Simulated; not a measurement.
# Mg2Ge2O6, PBE: a self-consistent calculation at fixed positions

Program: an electronic-structure code (development build), plane waves with its own PAW datasets. The cell is strained, with displaced atoms. It was generated, and needn't be a real material.

## Input

Lengths are in Å, energies in eV and positions fractional. Keys for the starting density, mixing and convergence are left out.

```yaml
crystal:
  lattice:
    - [2.465916, 4.303222, 0.010278]
    - [-2.46696, 4.303825, 0.010966]
    - [-2.467251, 1.446186, 4.605296]
  atoms:
    - { symbol: Mg, position: [0.365998, 0.273409, 0.080311] }
    - { symbol: Mg, position: [0.645428, 0.714024, 0.925061] }
    - { symbol: Ge, position: [0.164382, 0.681728, 0.471131] }
    - { symbol: Ge, position: [0.834129, 0.316836, 0.537654] }
    - { symbol: O, position: [0.566805, 0.217095, 0.73748] }
    - { symbol: O, position: [0.211286, 0.836141, 0.724335] }
    - { symbol: O, position: [0.96024, 0.487822, 0.72627] }
    - { symbol: O, position: [0.44353, 0.769169, 0.274085] }
    - { symbol: O, position: [0.78229, 0.163631, 0.274232] }
    - { symbol: O, position: [0.041054, 0.518155, 0.270864] }
kpoints:
  mp_grid: { grid: [5, 5, 4], shift: [0.0, 0.5, 0.5] }
magnetization:
  spin_polarized: false
scf:
  occupations: { method: fermi_dirac }
  lower_state_search: "off"
hamiltonian:
  pseudopotentials: { kind: paw }
  xc: pbe
basis:
  ecutwfc: 420
```

## Result

- Free energy: -15848.0946 eV per cell, -1584.8095 eV per atom (its zero depends on the PAW datasets)
- Energy extrapolated to zero smearing: -15848.0946 eV per cell
- Valence electrons: 84
- k-points at the start of the run: 50
- Spin: not polarised

Electrons near each atom are the smooth valence density's integral over a sphere (radii in Å: Mg 1.40, Ge 1.40, O 0.95). The spheres may overlap, only waves up to 11 Å⁻¹ are summed, and the values aren't ionic charges.

| Atom | Electrons |
|---|---|
| Mg 1 | 9.58 |
| Mg 2 | 9.55 |
| Ge 3 | 14.61 |
| Ge 4 | 14.61 |
| O 5 | 5.84 |
| O 6 | 5.81 |
| O 7 | 5.83 |
| O 8 | 5.84 |
| O 9 | 5.81 |
| O 10 | 5.81 |

Long-wave Fourier components of the smooth valence density, as the integral over the cell of the density times exp(-iG·r), in electrons:

| h k l | d, Å | Re | Im |
|---|---|---|---|
| 0 0 1 | 4.601 | -12.1 | 0.37 |
| 1 1 0 | 4.103 | 4.83 | 0.56 |
| 0 1 1 | 4.091 | 5.74 | -0.52 |
| 1 0 0 | 4.090 | 3.71 | 0.74 |
| 1 1 1 | 3.660 | -14.9 | 0.43 |
| 1 0 -1 | 3.633 | -13.8 | -0.30 |
| 0 1 0 | 3.633 | -14.6 | 0.10 |
| 0 1 2 | 2.690 | -23.0 | 0.68 |
| 1 0 1 | 2.689 | -22.2 | 1.28 |
| 1 1 -1 | 2.686 | -23.2 | -0.36 |
| 1 2 1 | 2.480 | 19.3 | 0.08 |
| 2 1 0 | 2.480 | 18.2 | 0.05 |
| 1 -1 -1 | 2.466 | 19.1 | -0.12 |
| 1 1 2 | 2.329 | 5.38 | -0.51 |

This state isn't known to be the ground state.
